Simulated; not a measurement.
# Zn2Ge2F4S8, a composed functional: a self-consistent calculation at fixed positions

Program: an electronic-structure code (development build), plane waves with its own PAW datasets. The cell is a known structure type with other elements put in, then strained and with its atoms displaced. It was generated, and needn't be a real material.

## Input

Lengths are in Å, energies in eV and positions fractional. Keys for the starting density, mixing and convergence are left out.

```yaml
crystal:
  lattice:
    - [7.740175, 0.036834, 0.147774]
    - [0.032609, 6.686776, -0.020448]
    - [0.121636, -0.019012, 6.143466]
  atoms:
    - { symbol: Zn, position: [0.995852, 0.86287, 0.340103] }
    - { symbol: Zn, position: [0.529152, 0.161578, 0.883883] }
    - { symbol: Ge, position: [0.492684, 0.820346, 0.364428] }
    - { symbol: Ge, position: [0.001347, 0.165932, 0.878986] }
    - { symbol: F, position: [0.725093, 0.659205, 0.911202] }
    - { symbol: F, position: [0.774367, 0.356791, 0.404208] }
    - { symbol: F, position: [0.248046, 0.695798, 0.879551] }
    - { symbol: F, position: [0.247618, 0.349374, 0.368876] }
    - { symbol: S, position: [0.008885, 0.891605, 0.787068] }
    - { symbol: S, position: [0.483948, 0.127241, 0.321297] }
    - { symbol: S, position: [0.71871, 0.685029, 0.218612] }
    - { symbol: S, position: [0.759246, 0.319609, 0.762473] }
    - { symbol: S, position: [0.296288, 0.666156, 0.239687] }
    - { symbol: S, position: [0.237813, 0.338128, 0.760917] }
    - { symbol: S, position: [0.516341, 0.822738, 0.69488] }
    - { symbol: S, position: [0.019598, 0.204944, 0.235869] }
kpoints:
  mp_grid: { grid: [3, 3, 3], shift: [0.5, 0.5, 0.0] }
magnetization:
  spin_polarized: false
scf:
  occupations: { method: methfessel_paxton, width: 0.0325 }
  lower_state_search: "off"
hamiltonian:
  pseudopotentials: { kind: paw }
  xc: { exchange: r2scan, correlation: pbesol }
basis:
  ecutwfc: 500
```

## Result

- Free energy: -25777.3990 eV per cell, -1611.0874 eV per atom (its zero depends on the PAW datasets)
- Energy extrapolated to zero smearing: -25777.3990 eV per cell
- Valence electrons: 128
- k-points at the start of the run: 14
- Spin: not polarised

Electrons near each atom are the smooth valence density's integral over a sphere (radii in Å: Zn 1.40, Ge 1.40, F 0.96, S 1.32). The spheres may overlap, only waves up to 11 Å⁻¹ are summed, and the values aren't ionic charges.

| Atom | Electrons |
|---|---|
| Zn 1 | 10.85 |
| Zn 2 | 11.09 |
| Ge 3 | 14.20 |
| Ge 4 | 13.76 |
| F 5 | 6.62 |
| F 6 | 6.59 |
| F 7 | 6.58 |
| F 8 | 6.60 |
| S 9 | 5.53 |
| S 10 | 5.30 |
| S 11 | 5.34 |
| S 12 | 5.25 |
| S 13 | 5.33 |
| S 14 | 5.09 |
| S 15 | 5.40 |
| S 16 | 5.20 |

Long-wave Fourier components of the smooth valence density, as its integral over the cell times exp(-iG·r), in electrons:

| h k l | d, Å | Re | Im |
|---|---|---|---|
| 1 0 0 | 7.736 | -1.53 | 0.56 |
| 0 1 0 | 6.686 | 12.5 | 0.06 |
| 0 0 1 | 6.140 | 3.22 | -2.92 |
| 1 1 0 | 5.083 | 3.67 | -11.0 |
| 1 -1 0 | 5.034 | 1.15 | 10.7 |
| 1 0 1 | 4.903 | 3.91 | 4.90 |
| 1 0 -1 | 4.721 | 8.63 | -1.29 |
| 0 1 -1 | 4.537 | -13.8 | -8.21 |
| 0 1 1 | 4.508 | 15.7 | -6.41 |
| 1 1 1 | 3.956 | 1.84 | 6.56 |
| 1 -1 1 | 3.952 | 5.01 | -4.56 |
| 1 1 -1 | 3.876 | 5.37 | -2.88 |
| 2 0 0 | 3.868 | 16.8 | -3.21 |
| 1 -1 -1 | 3.837 | 2.17 | 0.94 |

This state isn't known to be the ground state.
